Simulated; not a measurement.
# Ag2Tl2Ba2, a composed functional: a self-consistent calculation at fixed positions

Program: an electronic-structure code (development build), plane waves with its own PAW datasets. The cell is a known structure type with other elements put in, at an estimated volume. It was generated, and needn't be a real material.

## Input

Lengths are in Å, energies in eV and positions fractional. Keys for the starting density, mixing and convergence are left out.

```yaml
crystal:
  lattice:
    - [4.806934, 0.0, 0.0]
    - [-2.403467, 4.162929, 0.0]
    - [0.0, 0.0, 9.734016]
  atoms:
    - { symbol: Ag, position: [0.3333, 0.6667, 0.75] }
    - { symbol: Ag, position: [0.6666, 0.3333, 0.25] }
    - { symbol: Tl, position: [0.3333, 0.6667, 0.25] }
    - { symbol: Tl, position: [0.6666, 0.3333, 0.75] }
    - { symbol: Ba, position: [0.0, 0.0, 0.0] }
    - { symbol: Ba, position: [0.0, 0.0, 0.5] }
kpoints:
  mp_grid: { grid: [4, 4, 2], shift: [0.0, 0.0, 0.5] }
magnetization:
  spin_polarized: false
scf:
  occupations: { method: fermi_dirac, width: 0.032 }
  lower_state_search: "off"
hamiltonian:
  pseudopotentials: { kind: paw }
  xc: { exchange: { rpw86: 0.77, pbe: 0.23 }, correlation: pbe }
basis:
  ecutwfc: 420
```

## Result

- Free energy: -50254.3804 eV per cell, -8375.7301 eV per atom (its zero depends on the PAW datasets)
- Energy extrapolated to zero smearing: -50254.3662 eV per cell
- Valence electrons: 84
- k-points at the start of the run: 7
- Spin: not polarised

Electrons near each atom are the smooth valence density's integral over a sphere (radii in Å: Ag 1.40, Tl 1.40, Ba 1.40). The spheres may overlap, only waves up to 11 Å⁻¹ are summed, and the values aren't ionic charges.

| Atom | Electrons |
|---|---|
| Ag 1 | 18.11 |
| Ag 2 | 18.11 |
| Tl 3 | 11.40 |
| Tl 4 | 11.40 |
| Ba 5 | 7.33 |
| Ba 6 | 7.33 |

Long-wave Fourier components of the smooth valence density, as its integral over the cell times exp(-iG·r), in electrons:

| h k l | d, Å | Re | Im |
|---|---|---|---|
| 0 0 2 | 4.867 | -39.8 | 0.00 |
| 0 1 0 | 4.163 | -13.6 | 0.00 |
| 1 0 0 | 4.163 | -13.6 | -0.01 |
| 1 -1 0 | 4.163 | -13.6 | -0.01 |
| 0 1 1 | 3.828 | -10.4 | 0.00 |
| 0 1 -1 | 3.828 | 10.4 | 0.00 |
| 1 0 1 | 3.828 | 10.4 | 0.00 |
| 1 0 -1 | 3.828 | -10.4 | 0.00 |
| 1 -1 1 | 3.828 | -10.4 | 0.00 |
| 1 -1 -1 | 3.828 | 10.4 | 0.00 |
| 0 1 2 | 3.164 | 27.8 | 0.00 |
| 0 1 -2 | 3.164 | 27.8 | 0.00 |
| 1 0 2 | 3.164 | 27.8 | 0.01 |
| 1 0 -2 | 3.164 | 27.8 | 0.01 |

This state isn't known to be the ground state.
